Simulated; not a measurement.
# N12Ca12B4Cu, a composed functional: a self-consistent calculation at fixed positions

Program: an electronic-structure code (development build), plane waves with its own PAW datasets. The cell is a crystal's, with a point defect. It was generated, and needn't be a real material.

## Input

Lengths are in Å, energies in eV and positions fractional. Keys for the starting density, mixing and convergence are left out.

```yaml
crystal:
  lattice:
    - [7.008792, 3.516862, -0.024181]
    - [0.028523, 6.976678, 0.032248]
    - [3.45063, 0.051574, 8.340071]
  atoms:
    - { symbol: "N", position: [0.341081, 0.324524, 0.326889] }
    - { symbol: "N", position: [0.341135, 0.822771, 0.348128] }
    - { symbol: "N", position: [0.801717, 0.094225, 0.353954] }
    - { symbol: "N", position: [0.818024, 0.591773, 0.346465] }
    - { symbol: "N", position: [0.172564, 0.409144, 0.65829] }
    - { symbol: "N", position: [0.18087, 0.907686, 0.671514] }
    - { symbol: "N", position: [0.669502, 0.166472, 0.667332] }
    - { symbol: "N", position: [0.678297, 0.654417, 0.662665] }
    - { symbol: Ca, position: [0.11179, 0.203519, 0.286336] }
    - { symbol: Ca, position: [0.10826, 0.691952, 0.28121] }
    - { symbol: Ca, position: [0.610895, 0.452933, 0.286334] }
    - { symbol: Ca, position: [0.605103, 0.955055, 0.269545] }
    - { symbol: Ca, position: [0.394286, 0.04169, 0.720795] }
    - { symbol: Ca, position: [0.387489, 0.571347, 0.725178] }
    - { symbol: Ca, position: [0.904339, 0.310783, 0.718713] }
    - { symbol: Ca, position: [0.918853, 0.794303, 0.72267] }
    - { symbol: "N", position: [0.266473, 0.11534, 0.001036] }
    - { symbol: "N", position: [0.253882, 0.62347, 0.005114] }
    - { symbol: "N", position: [0.759971, 0.368463, 0.992476] }
    - { symbol: "N", position: [0.735337, 0.886839, 0.003636] }
    - { symbol: Ca, position: [0.981416, 0.015383, 0.99349] }
    - { symbol: Ca, position: [0.003061, 0.519568, 0.988861] }
    - { symbol: Ca, position: [0.494397, 0.252335, 0.994276] }
    - { symbol: Ca, position: [0.48187, 0.767484, 0.018636] }
    - { symbol: B, position: [0.245869, 0.393731, 0.493646] }
    - { symbol: B, position: [0.256765, 0.884055, 0.498257] }
    - { symbol: B, position: [0.741915, 0.130587, 0.51147] }
    - { symbol: B, position: [0.748218, 0.637299, 0.494285] }
    - { symbol: Cu, position: [0.995213, 0.501991, 0.496543] }
kpoints:
  mp_grid: { grid: [3, 3, 2], shift: [0.5, 0.0, 0.0] }
magnetization:
  spin_polarized: false
scf:
  occupations: { method: fermi_dirac, width: 0.0107 }
  lower_state_search: "off"
hamiltonian:
  pseudopotentials: { kind: paw }
  xc: { exchange: r2scan, correlation: pbe }
total_charge: 1
basis:
  ecutwfc: 500
```

## Result

- Free energy: -33772.4926 eV per cell, -1164.5687 eV per atom (its zero depends on the PAW datasets)
- Energy extrapolated to zero smearing: -33772.4909 eV per cell
- Valence electrons: 210
- k-points at the start of the run: 10
- Spin: not polarised

Electrons near each atom are the smooth valence density's integral over a sphere (radii in Å: N 1.02, Ca 1.40, B 1.15, Cu 1.40). The spheres may overlap, only waves up to 11 Å⁻¹ are summed, and the values aren't ionic charges.

| Atom | Electrons |
|---|---|
| N 1 | 5.07 |
| N 2 | 5.24 |
| N 3 | 5.15 |
| N 4 | 5.30 |
| N 5 | 5.11 |
| N 6 | 5.06 |
| N 7 | 5.16 |
| N 8 | 5.07 |
| Ca 9 | 8.63 |
| Ca 10 | 8.65 |
| Ca 11 | 8.56 |
| Ca 12 | 8.68 |
| Ca 13 | 8.58 |
| Ca 14 | 8.61 |
| Ca 15 | 8.72 |
| Ca 16 | 8.65 |
| N 17 | 4.78 |
| N 18 | 4.80 |
| N 19 | 4.77 |
| N 20 | 4.84 |
| Ca 21 | 8.59 |
| Ca 22 | 8.55 |
| Ca 23 | 8.62 |
| Ca 24 | 8.62 |
| B 25 | 4.51 |
| B 26 | 4.36 |
| B 27 | 4.63 |
| B 28 | 5.05 |
| Cu 29 | 19.69 |

Long-wave Fourier components of the smooth valence density, as its integral over the cell times exp(-iG·r), in electrons:

| h k l | d, Å | Re | Im |
|---|---|---|---|
| 0 0 1 | 8.360 | -6.50 | 0.56 |
| 1 0 0 | 6.479 | 16.1 | -0.96 |
| 1 0 1 | 6.426 | -17.1 | 2.63 |
| 1 1 0 | 6.153 | -18.7 | 0.29 |
| 0 1 0 | 6.132 | -17.3 | 1.50 |
| 1 1 1 | 5.468 | 17.7 | 4.92 |
| 0 1 -1 | 5.403 | 19.9 | -0.65 |
| 0 1 1 | 4.586 | 18.5 | 0.26 |
| 1 1 -1 | 4.564 | 15.3 | 0.22 |
| 1 0 -1 | 4.383 | -18.5 | -4.92 |
| 1 0 2 | 4.335 | 15.1 | 4.95 |
| 0 0 2 | 4.180 | 2.42 | 2.62 |
| 2 1 1 | 3.863 | 19.0 | 1.01 |
| 1 -1 1 | 3.830 | 16.8 | 0.03 |

This state isn't known to be the ground state.
